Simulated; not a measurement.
# Ca4As2, PBE: a self-consistent calculation at fixed positions

Program: an electronic-structure code (development build), plane waves with its own PAW datasets. The cell is strained, with displaced atoms. It was generated, and needn't be a real material.

## Input

Lengths are in Å, energies in eV and positions fractional. Keys for the starting density, mixing and convergence are left out.

```yaml
crystal:
  lattice:
    - [0.022768, 4.523021, -0.007124]
    - [4.551418, 0.022768, 0.052653]
    - [2.198617, 2.284865, -7.582411]
  atoms:
    - { symbol: Ca, position: [0.47891, 0.990168, 0.010747] }
    - { symbol: Ca, position: [0.069993, 0.492274, 0.018296] }
    - { symbol: Ca, position: [0.343226, 0.3839, 0.309403] }
    - { symbol: Ca, position: [0.703095, 0.674403, 0.66644] }
    - { symbol: As, position: [0.129589, 0.108848, 0.735424] }
    - { symbol: As, position: [0.813298, 0.831364, 0.286562] }
kpoints:
  mp_grid: { grid: [4, 4, 3], shift: [0.0, 0.5, 0.0] }
magnetization:
  spin_polarized: false
scf:
  occupations: { method: fermi_dirac, width: 0.0701 }
  lower_state_search: "off"
hamiltonian:
  pseudopotentials: { kind: paw }
  xc: pbe
basis:
  ecutwfc: 420
```

## Result

- Free energy: -16983.9094 eV per cell, -2830.6516 eV per atom (its zero depends on the PAW datasets)
- Energy extrapolated to zero smearing: -16983.8994 eV per cell
- Valence electrons: 70
- k-points at the start of the run: 24
- Spin: not polarised

Electrons near each atom are the smooth valence density's integral over a sphere (radii in Å: Ca 1.40, As 1.40). The spheres may overlap, only waves up to 11 Å⁻¹ are summed, and the values aren't ionic charges.

| Atom | Electrons |
|---|---|
| Ca 1 | 8.62 |
| Ca 2 | 8.62 |
| Ca 3 | 8.49 |
| Ca 4 | 8.42 |
| As 5 | 14.05 |
| As 6 | 14.13 |

Long-wave Fourier components of the smooth valence density, as its integral over the cell times exp(-iG·r), in electrons:

| h k l | d, Å | Re | Im |
|---|---|---|---|
| 0 0 1 | 7.604 | 5.59 | -1.85 |
| 0 1 0 | 4.387 | 6.83 | 4.70 |
| 1 0 1 | 4.339 | 7.94 | -1.55 |
| 0 1 1 | 4.332 | 9.48 | 3.07 |
| 1 0 0 | 4.331 | 6.40 | -0.65 |
| 0 0 2 | 3.802 | -16.8 | -0.66 |
| 0 1 -1 | 3.426 | -6.71 | -8.16 |
| 1 0 2 | 3.380 | -6.62 | -4.35 |
| 1 0 -1 | 3.369 | -7.74 | -10.7 |
| 0 1 2 | 3.348 | -6.35 | -0.67 |
| 1 1 1 | 3.224 | 20.6 | 5.31 |
| 1 -1 0 | 3.192 | 21.5 | 2.53 |
| 1 1 0 | 2.983 | -20.8 | 0.58 |
| 1 -1 1 | 2.963 | -13.3 | 2.82 |

This state isn't known to be the ground state.
